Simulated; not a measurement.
# OC6NH7, PBE: a self-consistent calculation at fixed positions

Program: an electronic-structure code (development build), plane waves with its own PAW datasets. The system is an isolated atom, molecule or cluster in a periodic box.

## Input

Lengths are in Å, energies in eV and positions fractional. Keys for the starting density, mixing and convergence are left out.

```yaml
crystal:
  lattice:
    - [15.242951, 0.0, 0.0]
    - [0.0, 13.679546, 0.0]
    - [0.0, 0.0, 14.041667]
  atoms:
    - { symbol: O, position: [0.336474991, 0.374929969, 0.59362838] }
    - { symbol: C, position: [0.393585038, 0.419754068, 0.561045641] }
    - { symbol: C, position: [0.458898887, 0.467718388, 0.518413384] }
    - { symbol: C, position: [0.456237679, 0.478505931, 0.416314669] }
    - { symbol: C, position: [0.545951836, 0.485736368, 0.56374017] }
    - { symbol: C, position: [0.596000523, 0.55256526, 0.506187722] }
    - { symbol: C, position: [0.62041211, 0.498430657, 0.407270236] }
    - { symbol: "N", position: [0.528699228, 0.495389545, 0.369668143] }
    - { symbol: H, position: [0.392641401, 0.467748312, 0.365260876] }
    - { symbol: H, position: [0.572000535, 0.428187945, 0.582815511] }
    - { symbol: H, position: [0.528917225, 0.518670058, 0.634739124] }
    - { symbol: H, position: [0.663525009, 0.561311265, 0.536828006] }
    - { symbol: H, position: [0.575209195, 0.625070031, 0.498194545] }
    - { symbol: H, position: [0.643031668, 0.441623262, 0.41966664] }
    - { symbol: H, position: [0.651285219, 0.548095679, 0.366559127] }
kpoints:
  mp_grid: { grid: [1, 1, 1], shift: [0.0, 0.0, 0.0] }
magnetization:
  spin_polarized: false
scf:
  occupations: { method: fermi_dirac }
  lower_state_search: "off"
hamiltonian:
  pseudopotentials: { kind: paw }
  xc: pbe
basis:
  ecutwfc: 420
```

## Result

- Free energy: -2563.2901 eV per cell, -170.8860 eV per atom (its zero depends on the PAW datasets)
- Energy extrapolated to zero smearing: -2563.2901 eV per cell
- Valence electrons: 42
- k-points at the start of the run: 1
- Spin: not polarised

Electrons near each atom are the smooth valence density's integral over a sphere (radii in Å: O 0.95, C 1.06, N 1.02, H 0.66). The spheres may overlap, only waves up to 11 Å⁻¹ are summed, and the values aren't ionic charges.

| Atom | Electrons |
|---|---|
| O 1 | 5.98 |
| C 2 | 5.26 |
| C 3 | 4.84 |
| C 4 | 4.70 |
| C 5 | 4.98 |
| C 6 | 4.71 |
| C 7 | 4.91 |
| N 8 | 5.33 |
| H 9 | 0.74 |
| H 10 | 1.13 |
| H 11 | 0.84 |
| H 12 | 0.85 |
| H 13 | 0.93 |
| H 14 | 1.22 |
| H 15 | 1.00 |

Long-wave Fourier components of the smooth valence density, as its integral over the cell times exp(-iG·r), in electrons:

| h k l | d, Å | Re | Im |
|---|---|---|---|
| 1 0 0 | 15.243 | -33.5 | 0.11 |
| 0 0 1 | 14.042 | -35.3 | -1.43 |
| 0 1 0 | 13.680 | -37.8 | -6.13 |
| 1 0 1 | 10.328 | 33.1 | 2.09 |
| 1 0 -1 | 10.328 | 23.4 | -2.45 |
| 1 1 0 | 10.181 | 24.6 | 2.40 |
| 1 -1 0 | 10.181 | 36.8 | -5.43 |
| 0 1 1 | 9.798 | 34.5 | 7.51 |
| 0 1 -1 | 9.798 | 29.1 | 2.49 |
| 1 1 1 | 8.242 | -25.8 | -6.98 |
| 1 1 -1 | 8.242 | -15.2 | 3.16 |
| 1 -1 1 | 8.242 | -33.4 | 3.91 |
| 1 -1 -1 | 8.242 | -28.7 | 5.10 |
| 2 0 0 | 7.622 | 14.8 | -2.01 |

This state isn't known to be the ground state.
